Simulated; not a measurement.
# O6V2B2, PBE +U: a self-consistent calculation at fixed positions

Program: an electronic-structure code (development build), plane waves with its own PAW datasets. The cell is strained, with displaced atoms. It was generated, and needn't be a real material.

## Input

Lengths are in Å, energies in eV and positions fractional. Keys for the starting density, mixing and convergence are left out.

```yaml
crystal:
  lattice:
    - [2.239358, -3.839193, 0.084975]
    - [-2.297523, 1.143441, 4.702773]
    - [-2.505948, -3.993108, 0.055646]
  atoms:
    - { symbol: O, position: [0.501618, 0.746952, 0.049937] }
    - { symbol: O, position: [0.811605, 0.746009, 0.455429] }
    - { symbol: O, position: [0.201349, 0.750399, 0.75515] }
    - { symbol: O, position: [0.512354, 0.258912, 0.942276] }
    - { symbol: O, position: [0.207565, 0.251685, 0.557088] }
    - { symbol: O, position: [0.797535, 0.261318, 0.267747] }
    - { symbol: V, position: [0.001509, 0.00528, 0.984773], spin: 2.0 }
    - { symbol: V, position: [0.004161, 0.498855, 0.500887], spin: 2.0 }
    - { symbol: B, position: [0.482819, 0.735335, 0.757524] }
    - { symbol: B, position: [0.498625, 0.247739, 0.230092] }
kpoints:
  mp_grid: { grid: [5, 4, 5], shift: [0.5, 0.5, 0.5] }
magnetization:
  spin_polarized: true
scf:
  occupations: { method: gaussian, width: 0.018 }
hamiltonian:
  pseudopotentials: { kind: paw }
  xc: pbe
  hubbard:
    sites: [{ species: V, l: d, u_eff: 1.38 }]
    projectors: all-electron-ortho-atomic
basis:
  ecutwfc: 420
```

## Result

- Free energy: -9546.7143 eV per cell, -954.6714 eV per atom (its zero depends on the PAW datasets)
- Energy extrapolated to zero smearing: -9546.7143 eV per cell
- Valence electrons: 68
- k-points at the start of the run: 50
- Spin: collinear
- Total spin moment of the cell: about 4.0 μB

Electrons near each atom are the smooth valence density's integral over a sphere (radii in Å: O 0.95, V 1.40, B 1.15). The spheres may overlap, only waves up to 11 Å⁻¹ are summed, and the values aren't ionic charges. The spin moments are the program's own, from other spheres that don't overlap.

| Atom | Electrons | Spin moment, μB |
|---|---|---|
| O 1 | 5.89 | -0.02 |
| O 2 | 5.87 | -0.02 |
| O 3 | 6.01 | -0.01 |
| O 4 | 5.97 | -0.01 |
| O 5 | 5.89 | -0.02 |
| O 6 | 5.91 | -0.01 |
| V 7 | 12.64 | 1.53 |
| V 8 | 12.98 | 1.45 |
| B 9 | 5.20 | 0.01 |
| B 10 | 5.05 | 0.01 |

Long-wave Fourier components of the smooth valence density, as the integral over the cell of the density times exp(-iG·r), in electrons:

| h k l | d, Å | Re | Im |
|---|---|---|---|
| 0 1 0 | 4.738 | -1.13 | -0.39 |
| 0 0 1 | 4.000 | -0.22 | 1.64 |
| 1 0 1 | 3.804 | -0.36 | 0.64 |
| 1 -1 0 | 3.764 | -0.29 | -0.48 |
| 0 1 1 | 3.611 | 11.8 | 1.33 |
| 1 0 0 | 3.489 | 11.6 | -0.20 |
| 1 -1 1 | 3.373 | 11.6 | 1.52 |
| 0 1 -1 | 2.697 | 20.0 | -0.60 |
| 1 1 1 | 2.678 | 20.2 | 0.15 |
| 1 -2 0 | 2.599 | 20.0 | 0.09 |
| 0 2 0 | 2.369 | -10.1 | 0.20 |
| 1 -1 -1 | 2.369 | 4.97 | -0.63 |
| 0 2 1 | 2.357 | 0.54 | -0.09 |
| 1 0 2 | 2.350 | 3.82 | 1.85 |

This state isn't known to be the ground state.
